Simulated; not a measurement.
# CoCl2, a composed functional: a self-consistent calculation at fixed positions

Program: an electronic-structure code (development build), plane waves with its own PAW datasets. The cell is strained, with displaced atoms. It was generated, and needn't be a real material.

## Input

Lengths are in Å, energies in eV and positions fractional. Keys for the starting density, mixing and convergence are left out.

```yaml
crystal:
  lattice:
    - [3.482132, -0.020138, 0.018308]
    - [-1.758506, 3.053233, 0.068399]
    - [-1.717063, 1.170294, 5.795779]
  atoms:
    - { symbol: Co, position: [0.96619, 0.013079, 0.995227], spin: 3.0 }
    - { symbol: Cl, position: [0.54237, 0.387649, 0.71899] }
    - { symbol: Cl, position: [0.368688, 0.574849, 0.242042] }
kpoints:
  mp_grid: { grid: [4, 4, 2], shift: [0, 0, 0] }
magnetization:
  spin_polarized: true
scf:
  occupations: { method: methfessel_paxton, width: 0.0269 }
hamiltonian:
  pseudopotentials: { kind: paw }
  xc:
    exchange: pbe
    correlation: pbe
    exx: { coeff: 0.271, omega: 0.166 }
basis:
  ecutwfc: 420
```

## Result

The hybrid ran on the mesh above. Its free energy and density were then corrected to a 6×6×3 mesh, by adding the change that a PBE run showed between the two meshes.

- Free energy: -7287.6799 eV per cell, -2429.2266 eV per atom (its zero depends on the PAW datasets)
- Valence electrons: 31
- k-points at the start of the run: 20
- Spin: collinear
- Total spin moment of the cell: about 3.0 μB

Electrons near each atom are the smooth valence density's integral over a sphere (radii in Å: Co 1.39, Cl 1.28). The spheres may overlap, only waves up to 11 Å⁻¹ are summed, and the values aren't ionic charges. The spin moments are the program's own, from other spheres that don't overlap.

| Atom | Electrons | Spin moment, μB |
|---|---|---|
| Co 1 | 15.90 | 2.71 |
| Cl 2 | 6.26 | 0.10 |
| Cl 3 | 6.29 | 0.11 |

Long-wave Fourier components of the smooth valence density, as its integral over the cell times exp(-iG·r), in electrons:

| h k l | d, Å | Re | Im |
|---|---|---|---|
| 0 0 1 | 5.773 | 14.4 | 0.40 |
| 1 -1 -1 | 3.000 | 5.39 | 3.00 |
| 1 0 0 | 2.979 | 6.36 | 0.96 |
| 0 1 0 | 2.969 | 6.61 | -1.70 |
| 0 1 1 | 2.915 | 16.2 | 0.33 |
| 0 0 2 | 2.887 | 5.76 | -0.90 |
| 1 -1 0 | 2.852 | 14.2 | 3.94 |
| 1 0 -1 | 2.810 | 15.4 | 2.74 |
| 1 0 1 | 2.510 | 8.71 | 1.74 |
| 1 -1 -2 | 2.505 | 9.39 | 2.78 |
| 0 1 -1 | 2.431 | 8.51 | -1.25 |
| 0 1 2 | 2.345 | 14.0 | 0.92 |
| 1 -1 1 | 2.266 | 13.4 | 4.37 |
| 1 0 -2 | 2.233 | 13.4 | 1.70 |

This state isn't known to be the ground state.
